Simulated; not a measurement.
# As2Mn2Yb, r2SCAN: a self-consistent calculation at fixed positions

Program: an electronic-structure code (development build), plane waves with its own PAW datasets. The cell is a slab in vacuum. It was generated, and needn't be a real material.

## Input

Lengths are in Å, energies in eV and positions fractional. Keys for the starting density, mixing and convergence are left out.

```yaml
crystal:
  lattice:
    - [4.18622, 0.0, 0.0]
    - [2.185711, 3.618175, 0.0]
    - [0.0, 0.0, 16.922998]
  atoms:
    - { symbol: As, position: [0.485063, 0.297443, 0.162645] }
    - { symbol: As, position: [0.718517, 0.665934, 0.374404] }
    - { symbol: Mn, position: [0.278721, 0.392194, 0.285573] }
    - { symbol: Mn, position: [0.683406, 0.64253, 0.20307] }
    - { symbol: Yb, position: [0.968754, 0.025784, 0.047174] }
kpoints:
  mp_grid: { grid: [5, 5, 1], shift: [0.5, 0.5, 0.0] }
magnetization:
  spin_polarized: false
scf:
  occupations: { method: fermi_dirac }
  lower_state_search: standard
hamiltonian:
  pseudopotentials: { kind: paw }
  xc: r2scan
basis:
  ecutwfc: 500
```

## Result

- Free energy: -31338.1373 eV per cell, -6267.6275 eV per atom (its zero depends on the PAW datasets)
- Energy extrapolated to zero smearing: -31337.9748 eV per cell
- Valence electrons: 84
- k-points at the start of the run: 13
- Spin: not polarised

Electrons near each atom are the smooth valence density's integral over a sphere (radii in Å: As 1.40, Mn 1.40, Yb 1.40). The spheres may overlap, only waves up to 11 Å⁻¹ are summed, and the values aren't ionic charges.

| Atom | Electrons |
|---|---|
| As 1 | 14.64 |
| As 2 | 13.70 |
| Mn 3 | 14.37 |
| Mn 4 | 14.55 |
| Yb 5 | 21.98 |

Long-wave Fourier components of the smooth valence density, as its integral over the cell times exp(-iG·r), in electrons:

| h k l | d, Å | Re | Im |
|---|---|---|---|
| 0 0 1 | 16.923 | 20.8 | -58.6 |
| 0 0 2 | 8.461 | -12.5 | -12.9 |
| 0 0 3 | 5.641 | 7.32 | -7.72 |
| 0 0 4 | 4.231 | 0.43 | -6.59 |
| 1 1 0 | 3.663 | 1.26 | 4.09 |
| 0 1 0 | 3.618 | -7.28 | -2.27 |
| 1 0 0 | 3.583 | -2.40 | 12.6 |
| 1 1 1 | 3.581 | 28.1 | 15.3 |
| 1 1 -1 | 3.581 | 19.5 | -2.64 |
| 0 1 1 | 3.538 | 17.3 | 6.13 |
| 0 1 -1 | 3.538 | 20.5 | -27.9 |
| 1 0 1 | 3.506 | 18.4 | 12.9 |
| 1 0 -1 | 3.506 | 4.64 | -11.4 |
| 0 0 5 | 3.385 | 14.2 | -5.79 |

This state isn't known to be the ground state.
